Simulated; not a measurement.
# Cs2NaVCl6, r2SCAN +U: a self-consistent calculation at fixed positions

Program: an electronic-structure code (development build), plane waves with its own PAW datasets. The cell matches entry 4514492 of the Crystallography Open Database, at 0.972 times its volume per atom.

## Input

Lengths are in Å, energies in eV and positions fractional. Keys for the starting density, mixing and convergence are left out.

```yaml
crystal:
  lattice:
    - [0.0, 5.126465, 5.126465]
    - [5.126465, 0.0, 5.126465]
    - [5.126465, 5.126465, 0.0]
  atoms:
    - { symbol: Cs, position: [0.25, 0.25, 0.25] }
    - { symbol: Cs, position: [0.75, 0.75, 0.75] }
    - { symbol: Na, position: [0.5, 0.5, 0.5] }
    - { symbol: V, position: [0.0, 0.0, 0.0] }
    - { symbol: Cl, position: [0.23135, 0.76865, 0.76865] }
    - { symbol: Cl, position: [0.76865, 0.23135, 0.76865] }
    - { symbol: Cl, position: [0.76865, 0.23135, 0.23135] }
    - { symbol: Cl, position: [0.23135, 0.76865, 0.23135] }
    - { symbol: Cl, position: [0.76865, 0.76865, 0.23135] }
    - { symbol: Cl, position: [0.23135, 0.23135, 0.76865] }
kpoints:
  mp_grid: { grid: [3, 3, 3], shift: [0.0, 0.0, 0.0] }
magnetization:
  spin_polarized: false
scf:
  occupations: { method: fermi_dirac }
  lower_state_search: "off"
hamiltonian:
  pseudopotentials: { kind: paw }
  xc: r2scan
  hubbard:
    projectors: all-electron-ortho-atomic
    sites: [{ species: V, l: d, u_eff: 2.13 }]
basis:
  ecutwfc: 500
```

## Result

- Free energy: -22295.5433 eV per cell, -2229.5543 eV per atom (its zero depends on the PAW datasets)
- Energy extrapolated to zero smearing: -22295.3633 eV per cell
- Valence electrons: 82
- k-points at the start of the run: 4
- Spin: not polarised

Electrons near each atom are the smooth valence density's integral over a sphere (radii in Å: Cs 1.40, Na 1.40, V 1.40, Cl 1.28). The spheres may overlap, only waves up to 11 Å⁻¹ are summed, and the values aren't ionic charges.

| Atom | Electrons |
|---|---|
| Cs 1 | 6.68 |
| Cs 2 | 6.68 |
| Na 3 | 8.27 |
| V 4 | 12.10 |
| Cl 5 | 6.28 |
| Cl 6 | 6.28 |
| Cl 7 | 6.28 |
| Cl 8 | 6.28 |
| Cl 9 | 6.28 |
| Cl 10 | 6.28 |

Eigenvalues of the Hubbard occupation matrices (for one spin):

- V 4 3d: 0.25 0.25 0.41 0.41 0.41

Long-wave Fourier components of the smooth valence density, as its integral over the cell times exp(-iG·r), in electrons:

| h k l | d, Å | Re | Im |
|---|---|---|---|
| 0 0 1 | 5.920 | 7.33 | 0.00 |
| 0 1 0 | 5.920 | 7.33 | 0.00 |
| 1 0 0 | 5.920 | 7.33 | 0.00 |
| 1 1 1 | 5.920 | 7.33 | 0.00 |
| 0 1 1 | 5.127 | 18.1 | 0.00 |
| 1 0 1 | 5.127 | 18.1 | 0.00 |
| 1 1 0 | 5.127 | 18.1 | 0.00 |
| 0 1 -1 | 3.625 | 16.1 | 0.00 |
| 1 0 -1 | 3.625 | 16.1 | 0.00 |
| 1 1 2 | 3.625 | 16.1 | 0.00 |
| 1 2 1 | 3.625 | 16.1 | 0.00 |
| 1 -1 0 | 3.625 | 16.1 | 0.00 |
| 2 1 1 | 3.625 | 16.1 | 0.00 |
| 0 1 2 | 3.091 | 0.82 | 0.00 |

A later search on this cell and these settings reached a state 52 meV per atom lower, so the state above isn't the ground state.
